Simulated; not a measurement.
# IrLiIn2, a composed functional: a self-consistent calculation at fixed positions

Program: an electronic-structure code (development build), plane waves with its own PAW datasets. The cell is strained, with displaced atoms. It was generated, and needn't be a real material.

## Input

Lengths are in Å, energies in eV and positions fractional. Keys for the starting density, mixing and convergence are left out.

```yaml
crystal:
  lattice:
    - [-0.025956, 3.294072, 3.296862]
    - [3.317483, 0.000289, 3.270617]
    - [3.28004, 3.230384, 0.037732]
  atoms:
    - { symbol: Ir, position: [0.986317, 0.015217, 0.047455] }
    - { symbol: Li, position: [0.543953, 0.500273, 0.39359] }
    - { symbol: In, position: [0.236084, 0.240148, 0.293822] }
    - { symbol: In, position: [0.797615, 0.727849, 0.792386] }
kpoints:
  mp_grid: { grid: [3, 3, 3], shift: [0, 0, 0] }
magnetization:
  spin_polarized: false
scf:
  occupations: { method: fermi_dirac, width: 0.1193 }
hamiltonian:
  pseudopotentials: { kind: paw }
  xc: { preset: r2scan0, exx: 0.207 }
basis:
  ecutwfc: 500
```

## Result

The hybrid ran on the mesh above. Its free energy and density were then corrected to a 5×5×5 mesh, by adding the change that an r2SCAN run showed between the two meshes.

- Free energy: -23375.0230 eV per cell, -5843.7557 eV per atom (its zero depends on the PAW datasets)
- Valence electrons: 46
- k-points at the start of the run: 14
- Spin: not polarised

Electrons near each atom are the smooth valence density's integral over a sphere (radii in Å: Ir 1.40, Li 1.40, In 1.40). The spheres may overlap, only waves up to 11 Å⁻¹ are summed, and the values aren't ionic charges.

| Atom | Electrons |
|---|---|
| Ir 1 | 16.04 |
| Li 2 | 3.07 |
| In 3 | 11.54 |
| In 4 | 11.58 |

Long-wave Fourier components of the smooth valence density, as its integral over the cell times exp(-iG·r), in electrons:

| h k l | d, Å | Re | Im |
|---|---|---|---|
| 1 0 0 | 3.831 | 13.6 | 1.30 |
| 1 1 1 | 3.791 | 7.07 | -3.80 |
| 0 1 0 | 3.790 | 9.32 | -1.25 |
| 0 0 1 | 3.733 | 9.82 | -4.88 |
| 0 1 1 | 3.311 | -4.50 | -0.21 |
| 1 1 0 | 3.264 | -3.31 | -0.57 |
| 1 0 1 | 3.261 | -2.42 | 4.35 |
| 1 -1 0 | 2.346 | 19.9 | -1.45 |
| 2 1 1 | 2.330 | 18.8 | -5.51 |
| 1 2 1 | 2.329 | 19.5 | -4.25 |
| 1 0 -1 | 2.320 | 18.8 | 3.29 |
| 1 1 2 | 2.301 | 16.2 | -8.54 |
| 0 1 -1 | 2.285 | 18.7 | 4.55 |
| 1 -1 -1 | 2.004 | 1.89 | 3.66 |

This state isn't known to be the ground state.
